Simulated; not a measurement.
# Ho2Sn2Ti2, PBE +U: a self-consistent calculation at fixed positions

Program: an electronic-structure code (development build), plane waves with its own PAW datasets. The cell is a known structure type with other elements put in, then strained and with its atoms displaced. It was generated, and needn't be a real material.

## Input

Lengths are in Å, energies in eV and positions fractional. Keys for the starting density, mixing and convergence are left out.

```yaml
crystal:
  lattice:
    - [4.209441, -0.022334, -0.009992]
    - [-0.022334, 4.270769, -0.007408]
    - [-0.018832, -0.013961, 8.011735]
  atoms:
    - { symbol: Ho, position: [0.234797, 0.23536, 0.656979], spin: 4.0 }
    - { symbol: Ho, position: [0.762909, 0.771022, 0.348428], spin: -4.0 }
    - { symbol: Sn, position: [0.246291, 0.236956, 0.246303] }
    - { symbol: Sn, position: [0.775014, 0.762069, 0.753861] }
    - { symbol: Ti, position: [0.775729, 0.23244, 0.998814], spin: 1.0 }
    - { symbol: Ti, position: [0.241141, 0.761018, 0.999468], spin: -1.0 }
kpoints:
  mp_grid: { grid: [4, 4, 3], shift: [0.5, 0.0, 0.5] }
magnetization:
  spin_polarized: true
  magnetic_field: -5.83
scf:
  occupations: { method: fermi_dirac }
hamiltonian:
  pseudopotentials: { kind: paw }
  xc: pbe
  hubbard:
    projectors: all-electron-ortho-atomic
    sites:
      - { species: Ho, l: f, u_eff: 5.32 }
      - { species: Ti, l: d, u_eff: 6.81 }
basis:
  ecutwfc: 420
```

## Result

- Free energy: -39678.5934 eV per cell, -6613.0989 eV per atom (its zero depends on the PAW datasets)
- Energy extrapolated to zero smearing: -39678.5310 eV per cell
- Valence electrons: 94
- k-points at the start of the run: 24
- Spin: collinear
- Total spin moment of the cell: about 0.0 μB

Electrons near each atom are the smooth valence density's integral over a sphere (radii in Å: Ho 1.40, Sn 1.40, Ti 1.40). The spheres may overlap, only waves up to 11 Å⁻¹ are summed, and the values aren't ionic charges. The spin moments are the program's own, from other spheres that don't overlap.

| Atom | Electrons | Spin moment, μB |
|---|---|---|
| Ho 1 | 18.76 | 4.03 |
| Ho 2 | 18.75 | -4.06 |
| Sn 3 | 12.55 | 0.02 |
| Sn 4 | 12.57 | -0.01 |
| Ti 5 | 10.88 | 1.96 |
| Ti 6 | 10.87 | -1.90 |

Long-wave Fourier components of the smooth valence density, as its integral over the cell times exp(-iG·r), in electrons:

| h k l | d, Å | Re | Im |
|---|---|---|---|
| 0 0 1 | 8.012 | 0.71 | 0.50 |
| 0 1 0 | 4.271 | 6.94 | -0.04 |
| 1 0 0 | 4.209 | 6.72 | -0.22 |
| 0 0 2 | 4.006 | -14.0 | 0.60 |
| 0 1 -1 | 3.774 | -6.10 | 0.16 |
| 0 1 1 | 3.763 | 5.34 | -0.87 |
| 1 0 -1 | 3.734 | -5.38 | -2.05 |
| 1 0 1 | 3.719 | 6.13 | 1.00 |
| 1 -1 0 | 3.014 | 28.6 | 0.63 |
| 1 1 0 | 2.982 | -27.3 | 0.87 |
| 0 1 -2 | 2.927 | 23.9 | 0.32 |
| 0 1 2 | 2.917 | -26.0 | 1.43 |
| 1 0 -2 | 2.909 | 24.3 | 0.91 |
| 1 0 2 | 2.895 | -25.7 | 0.76 |

A later search on this cell and these settings reached a lower state, so the state above isn't the ground state. An open f shell has many self-consistent states, and a run often ends in a higher one.
